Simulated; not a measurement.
# Pt6Al2P4, r2SCAN: a self-consistent calculation at fixed positions

Program: an electronic-structure code (development build), plane waves with its own PAW datasets. The cell is a known structure type with other elements put in, then strained and with its atoms displaced. It was generated, and needn't be a real material.

## Input

Lengths are in Å, energies in eV and positions fractional. Keys for the starting density, mixing and convergence are left out.

```yaml
crystal:
  lattice:
    - [-0.026198, 0.078988, 5.85476]
    - [6.355378, -0.013242, -0.029198]
    - [3.17789, 6.131142, -2.856232]
  atoms:
    - { symbol: Pt, position: [0.283905, 0.515297, 0.009955] }
    - { symbol: Pt, position: [0.744111, 0.530151, 0.970335] }
    - { symbol: Al, position: [0.278028, 0.944302, 0.016846] }
    - { symbol: Al, position: [0.722859, 0.975898, 0.992473] }
    - { symbol: P, position: [0.151536, 0.101219, 0.244844] }
    - { symbol: P, position: [0.882026, 0.904523, 0.787735] }
    - { symbol: P, position: [0.417573, 0.337994, 0.784051] }
    - { symbol: P, position: [0.613631, 0.689854, 0.23558] }
    - { symbol: Pt, position: [0.277259, 0.988751, 0.592156] }
    - { symbol: Pt, position: [0.640695, 0.996111, 0.383521] }
    - { symbol: Pt, position: [0.211213, 0.63225, 0.397565] }
    - { symbol: Pt, position: [0.778949, 0.400994, 0.599321] }
kpoints:
  mp_grid: { grid: [4, 3, 3], shift: [0.0, 0.0, 0.5] }
magnetization:
  spin_polarized: false
scf:
  occupations: { method: fermi_dirac }
  lower_state_search: "off"
hamiltonian:
  pseudopotentials: { kind: paw }
  xc: r2scan
basis:
  ecutwfc: 500
```

## Result

- Free energy: -79334.7874 eV per cell, -6611.2323 eV per atom (its zero depends on the PAW datasets)
- Energy extrapolated to zero smearing: -79334.6691 eV per cell
- Valence electrons: 134
- k-points at the start of the run: 19
- Spin: not polarised

Electrons near each atom are the smooth valence density's integral over a sphere (radii in Å: Pt 1.40, Al 1.40, P 1.39). The spheres may overlap, only waves up to 11 Å⁻¹ are summed, and the values aren't ionic charges.

| Atom | Electrons |
|---|---|
| Pt 1 | 16.78 |
| Pt 2 | 16.82 |
| Al 3 | 2.45 |
| Al 4 | 2.40 |
| P 5 | 4.66 |
| P 6 | 4.62 |
| P 7 | 4.47 |
| P 8 | 4.91 |
| Pt 9 | 16.89 |
| Pt 10 | 16.76 |
| Pt 11 | 16.75 |
| Pt 12 | 16.76 |

Long-wave Fourier components of the smooth valence density, as its integral over the cell times exp(-iG·r), in electrons:

| h k l | d, Å | Re | Im |
|---|---|---|---|
| 0 0 1 | 6.176 | -13.1 | -0.54 |
| 0 1 0 | 5.660 | -16.5 | 9.43 |
| 0 1 1 | 5.642 | -18.7 | -3.13 |
| 1 0 0 | 5.346 | -11.3 | -2.58 |
| 1 0 -1 | 5.234 | 6.28 | -0.83 |
| 1 -1 -1 | 4.325 | 3.70 | 0.33 |
| 1 1 0 | 4.286 | 4.81 | -4.78 |
| 1 -1 0 | 3.581 | -18.1 | -5.09 |
| 1 1 1 | 3.550 | 18.7 | 9.25 |
| 1 -1 -2 | 3.505 | 16.0 | 1.06 |
| 1 1 -1 | 3.493 | -20.4 | 0.24 |
| 0 1 -1 | 3.462 | -37.1 | 5.79 |
| 0 1 2 | 3.449 | -37.3 | 4.17 |
| 1 0 1 | 3.412 | -5.22 | 6.88 |

This state isn't known to be the ground state.
